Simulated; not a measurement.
# C4B4Y2, Hartree-Fock: a self-consistent calculation at fixed positions

Program: an electronic-structure code (development build), plane waves with its own PAW datasets. The cell is a known structure type with other elements put in, then strained and with its atoms displaced. It was generated, and needn't be a real material.

## Input

Lengths are in Å, energies in eV and positions fractional. Keys for the starting density, mixing and convergence are left out.

```yaml
crystal:
  lattice:
    - [5.497731, 0.011141, -0.037902]
    - [0.011141, 5.401062, 0.116944]
    - [-0.025401, 0.078373, 3.659149]
  atoms:
    - { symbol: C, position: [0.166343, 0.65786, 0.478662] }
    - { symbol: C, position: [0.32282, 0.180244, 0.51691] }
    - { symbol: C, position: [0.824091, 0.324943, 0.502959] }
    - { symbol: C, position: [0.655421, 0.836335, 0.46988] }
    - { symbol: B, position: [0.359405, 0.827654, 0.5397] }
    - { symbol: B, position: [0.153066, 0.372141, 0.486985] }
    - { symbol: B, position: [0.645083, 0.126476, 0.528747] }
    - { symbol: B, position: [0.857386, 0.633735, 0.469589] }
    - { symbol: "Y", position: [0.013501, 0.009782, 0.982366] }
    - { symbol: "Y", position: [0.49966, 0.51429, 0.028619] }
kpoints:
  mp_grid: { grid: [2, 2, 3], shift: [0, 0, 0] }
magnetization:
  spin_polarized: false
scf:
  occupations: { method: fermi_dirac, width: 0.0408 }
hamiltonian:
  pseudopotentials: { kind: paw }
  xc: hf
basis:
  ecutwfc: 420
```

## Result

The hybrid ran on the mesh above. Its free energy and density were then corrected to a 4×4×5 mesh, by adding the change that a PBE run showed between the two meshes.

- Free energy: -9201.1046 eV per cell, -920.1105 eV per atom (its zero depends on the PAW datasets)
- Valence electrons: 50
- k-points at the start of the run: 8
- Spin: not polarised

Electrons near each atom are the smooth valence density's integral over a sphere (radii in Å: C 1.06, B 1.15, Y 1.40). The spheres may overlap, only waves up to 11 Å⁻¹ are summed, and the values aren't ionic charges.

| Atom | Electrons |
|---|---|
| C 1 | 4.47 |
| C 2 | 4.25 |
| C 3 | 4.27 |
| C 4 | 4.31 |
| B 5 | 3.65 |
| B 6 | 3.94 |
| B 7 | 3.68 |
| B 8 | 3.49 |
| Y 9 | 8.73 |
| Y 10 | 8.81 |

Long-wave Fourier components of the smooth valence density, as its integral over the cell times exp(-iG·r), in electrons:

| h k l | d, Å | Re | Im |
|---|---|---|---|
| 1 0 0 | 5.497 | -0.38 | -0.94 |
| 0 1 0 | 5.397 | -0.65 | 0.29 |
| 1 1 0 | 3.860 | 7.56 | -1.13 |
| 1 -1 0 | 3.843 | 7.29 | 1.55 |
| 0 0 1 | 3.656 | -5.71 | -0.74 |
| 0 1 1 | 3.090 | 1.61 | 2.50 |
| 1 0 -1 | 3.064 | -0.40 | -1.24 |
| 1 0 1 | 3.025 | 0.67 | 0.69 |
| 0 1 -1 | 2.968 | -0.53 | -1.81 |
| 2 0 0 | 2.749 | 3.06 | -1.18 |
| 1 -1 -1 | 2.704 | 12.3 | 0.17 |
| 0 2 0 | 2.699 | 3.20 | -1.53 |
| 1 1 1 | 2.683 | 12.8 | -1.19 |
| 1 1 -1 | 2.627 | 11.7 | -1.53 |

This state isn't known to be the ground state.
